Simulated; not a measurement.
# CsTeAg5Se2, HSE06: a self-consistent calculation at fixed positions

Program: an electronic-structure code (development build), plane waves with its own PAW datasets. The cell is a known structure type with other elements put in, at an estimated volume. It was generated, and needn't be a real material.

## Input

Lengths are in Å, energies in eV and positions fractional. Keys for the starting density, mixing and convergence are left out.

```yaml
crystal:
  lattice:
    - [4.429845, 0.0, 0.0]
    - [0.0, 4.429845, 0.0]
    - [0.0, 0.0, 11.545309]
  atoms:
    - { symbol: Cs, position: [0.5, 0.5, 0.5] }
    - { symbol: Te, position: [0.5, 0.5, 0.0] }
    - { symbol: Ag, position: [0.0, 0.0, 0.0] }
    - { symbol: Ag, position: [0.0, 0.5, 0.19644] }
    - { symbol: Ag, position: [0.5, 0.0, 0.19644] }
    - { symbol: Ag, position: [0.0, 0.5, 0.80356] }
    - { symbol: Ag, position: [0.5, 0.0, 0.80356] }
    - { symbol: Se, position: [0.0, 0.0, 0.31865] }
    - { symbol: Se, position: [0.0, 0.0, 0.68135] }
kpoints:
  mp_grid: { grid: [3, 3, 1], shift: [0, 0, 0] }
magnetization:
  spin_polarized: false
scf:
  occupations: { method: fermi_dirac }
hamiltonian:
  pseudopotentials: { kind: paw }
  xc: hse06
basis:
  ecutwfc: 420
```

## Result

The hybrid ran on the mesh above. Its free energy and density were then corrected to a 4×4×2 mesh, by adding the change that a PBE run showed between the two meshes.

- Free energy: -61573.6501 eV per cell, -6841.5167 eV per atom (its zero depends on the PAW datasets)
- Valence electrons: 152
- k-points at the start of the run: 3
- Spin: not polarised

Electrons near each atom are the smooth valence density's integral over a sphere (radii in Å: Cs 1.40, Te 1.40, Ag 1.40, Se 1.40). The spheres may overlap, only waves up to 11 Å⁻¹ are summed, and the values aren't ionic charges.

| Atom | Electrons |
|---|---|
| Cs 1 | 6.69 |
| Te 2 | 14.05 |
| Ag 3 | 17.88 |
| Ag 4 | 18.02 |
| Ag 5 | 18.02 |
| Ag 6 | 18.02 |
| Ag 7 | 18.02 |
| Se 8 | 15.08 |
| Se 9 | 15.08 |

Long-wave Fourier components of the smooth valence density, as its integral over the cell times exp(-iG·r), in electrons:

| h k l | d, Å | Re | Im |
|---|---|---|---|
| 0 0 1 | 11.545 | 36.8 | 0.00 |
| 0 0 2 | 5.773 | -34.4 | 0.00 |
| 0 1 0 | 4.430 | 24.7 | 0.00 |
| 1 0 0 | 4.430 | 24.7 | 0.00 |
| 0 1 1 | 4.136 | -2.66 | 0.00 |
| 0 1 -1 | 4.136 | -2.66 | 0.00 |
| 1 0 1 | 4.136 | -2.66 | 0.00 |
| 1 0 -1 | 4.136 | -2.66 | 0.00 |
| 0 0 3 | 3.848 | -3.96 | 0.00 |
| 0 1 2 | 3.514 | -16.1 | 0.00 |
| 0 1 -2 | 3.514 | -16.1 | 0.00 |
| 1 0 2 | 3.514 | -16.1 | 0.00 |
| 1 0 -2 | 3.514 | -16.1 | 0.00 |
| 1 1 0 | 3.132 | -3.78 | 0.00 |

This state isn't known to be the ground state.
